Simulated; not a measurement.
# TlSe, PBE0: a self-consistent calculation at fixed positions

Program: an electronic-structure code (development build), plane waves with its own PAW datasets. The cell is a known structure type with other elements put in, at an estimated volume. It was generated, and needn't be a real material.

## Input

Lengths are in Å, energies in eV and positions fractional. Keys for the starting density, mixing and convergence are left out.

```yaml
crystal:
  lattice:
    - [0.0, 3.151926, 3.151926]
    - [3.151926, 0.0, 3.151926]
    - [3.151926, 3.151926, 0.0]
  atoms:
    - { symbol: Tl, position: [0.0, 0.0, 0.0] }
    - { symbol: Se, position: [0.25, 0.25, 0.25] }
kpoints:
  mp_grid: { grid: [3, 3, 3], shift: [0, 0, 0] }
magnetization:
  spin_polarized: false
scf:
  occupations: { method: fermi_dirac, width: 0.0438 }
hamiltonian:
  pseudopotentials: { kind: paw }
  xc: pbe0
basis:
  ecutwfc: 420
```

## Result

The hybrid ran on the mesh above. Its free energy and density were then corrected to a 5×5×5 mesh, by adding the change that a PBE run showed between the two meshes.

- Free energy: -16915.0903 eV per cell, -8457.5451 eV per atom (its zero depends on the PAW datasets)
- Valence electrons: 29
- k-points at the start of the run: 4
- Spin: not polarised

Electrons near each atom are the smooth valence density's integral over a sphere (radii in Å: Tl 1.40, Se 1.40). The spheres may overlap, only waves up to 11 Å⁻¹ are summed, and the values aren't ionic charges.

| Atom | Electrons |
|---|---|
| Tl 1 | 11.32 |
| Se 2 | 15.04 |

Long-wave Fourier components of the smooth valence density, as its integral over the cell times exp(-iG·r), in electrons:

| h k l | d, Å | Re | Im |
|---|---|---|---|
| 0 0 1 | 3.639 | 8.25 | -12.2 |
| 0 1 0 | 3.639 | 8.25 | -12.2 |
| 1 0 0 | 3.639 | 8.25 | -12.2 |
| 1 1 1 | 3.639 | 8.25 | 12.2 |
| 0 1 1 | 3.152 | -3.93 | 0.00 |
| 1 0 1 | 3.152 | -3.93 | 0.00 |
| 1 1 0 | 3.152 | -3.93 | 0.00 |
| 0 1 -1 | 2.229 | 13.3 | 0.00 |
| 1 0 -1 | 2.229 | 13.3 | 0.00 |
| 1 1 2 | 2.229 | 13.3 | 0.00 |
| 1 2 1 | 2.229 | 13.3 | 0.00 |
| 1 -1 0 | 2.229 | 13.3 | 0.00 |
| 2 1 1 | 2.229 | 13.3 | 0.00 |
| 0 1 2 | 1.901 | 3.45 | 7.35 |

This state isn't known to be the ground state.
